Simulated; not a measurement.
# Cs2La2Zn2Te6, a composed functional: a self-consistent calculation at fixed positions

Program: an electronic-structure code (development build), plane waves with its own PAW datasets. The cell is a slab in vacuum. It was generated, and needn't be a real material.

## Input

Lengths are in Å, energies in eV and positions fractional. Keys for the starting density, mixing and convergence are left out.

```yaml
crystal:
  lattice:
    - [4.605326, 0.0, 0.0]
    - [-1.731286, -14.877935, 0.0]
    - [0.0, 0.0, 19.989161]
  atoms:
    - { symbol: Cs, position: [0.140374, 0.883449, 0.12065] }
    - { symbol: Cs, position: [0.485576, 0.524591, 0.279817] }
    - { symbol: La, position: [0.820528, 0.207112, 0.206656] }
    - { symbol: La, position: [0.967224, 0.522187, 0.028964] }
    - { symbol: Zn, position: [0.164234, 0.075426, 0.313707] }
    - { symbol: Zn, position: [0.376435, 0.349801, 0.086138] }
    - { symbol: Te, position: [0.275448, 0.235103, 0.318376] }
    - { symbol: Te, position: [0.076366, 0.752477, 0.305872] }
    - { symbol: Te, position: [0.308866, 0.153966, 0.088396] }
    - { symbol: Te, position: [0.532498, 0.662577, 0.100662] }
    - { symbol: Te, position: [0.723362, 0.006963, 0.258388] }
    - { symbol: Te, position: [0.917902, 0.409733, 0.165901] }
kpoints:
  mp_grid: { grid: [4, 2, 1], shift: [0.0, 0.0, 0.0] }
magnetization:
  spin_polarized: false
scf:
  occupations: { method: fermi_dirac, width: 0.0458 }
hamiltonian:
  pseudopotentials: { kind: paw }
  xc:
    exchange: { pbe: { weight: 1.0, kappa: 1.156, mu: 0.2007 } }
    correlation: { pbesol: 1.0 }
basis:
  ecutwfc: 420
```

## Result

- Free energy: -72341.3526 eV per cell, -6028.4461 eV per atom (its zero depends on the PAW datasets)
- Energy extrapolated to zero smearing: -72341.2891 eV per cell
- Valence electrons: 160
- k-points at the start of the run: 6
- Spin: not polarised

Electrons near each atom are the smooth valence density's integral over a sphere (radii in Å: Cs 1.40, La 1.40, Zn 1.40, Te 1.40). The spheres may overlap, only waves up to 11 Å⁻¹ are summed, and the values aren't ionic charges.

| Atom | Electrons |
|---|---|
| Cs 1 | 6.68 |
| Cs 2 | 6.68 |
| La 3 | 8.16 |
| La 4 | 8.10 |
| Zn 5 | 11.29 |
| Zn 6 | 10.93 |
| Te 7 | 14.25 |
| Te 8 | 13.91 |
| Te 9 | 14.06 |
| Te 10 | 14.05 |
| Te 11 | 14.19 |
| Te 12 | 14.18 |

Long-wave Fourier components of the smooth valence density, as the integral over the cell of the density times exp(-iG·r), in electrons:

| h k l | d, Å | Re | Im |
|---|---|---|---|
| 0 0 1 | 19.989 | 44.8 | -120 |
| 0 1 0 | 14.878 | -1.00 | -25.1 |
| 0 1 1 | 11.935 | -40.1 | -15.4 |
| 0 1 -1 | 11.935 | -0.15 | 1.60 |
| 0 0 2 | 9.995 | -41.5 | -34.1 |
| 0 1 2 | 8.296 | -29.9 | 29.1 |
| 0 1 -2 | 8.296 | -13.7 | -12.1 |
| 0 2 0 | 7.439 | -9.01 | -17.6 |
| 0 2 1 | 6.972 | -8.21 | 7.94 |
| 0 2 -1 | 6.972 | 15.2 | -7.88 |
| 0 0 3 | 6.663 | 18.0 | -8.11 |
| 0 1 3 | 6.081 | 9.96 | 23.6 |
| 0 1 -3 | 6.081 | 12.2 | -16.3 |
| 0 2 2 | 5.968 | 8.73 | -1.50 |

This state isn't known to be the ground state.
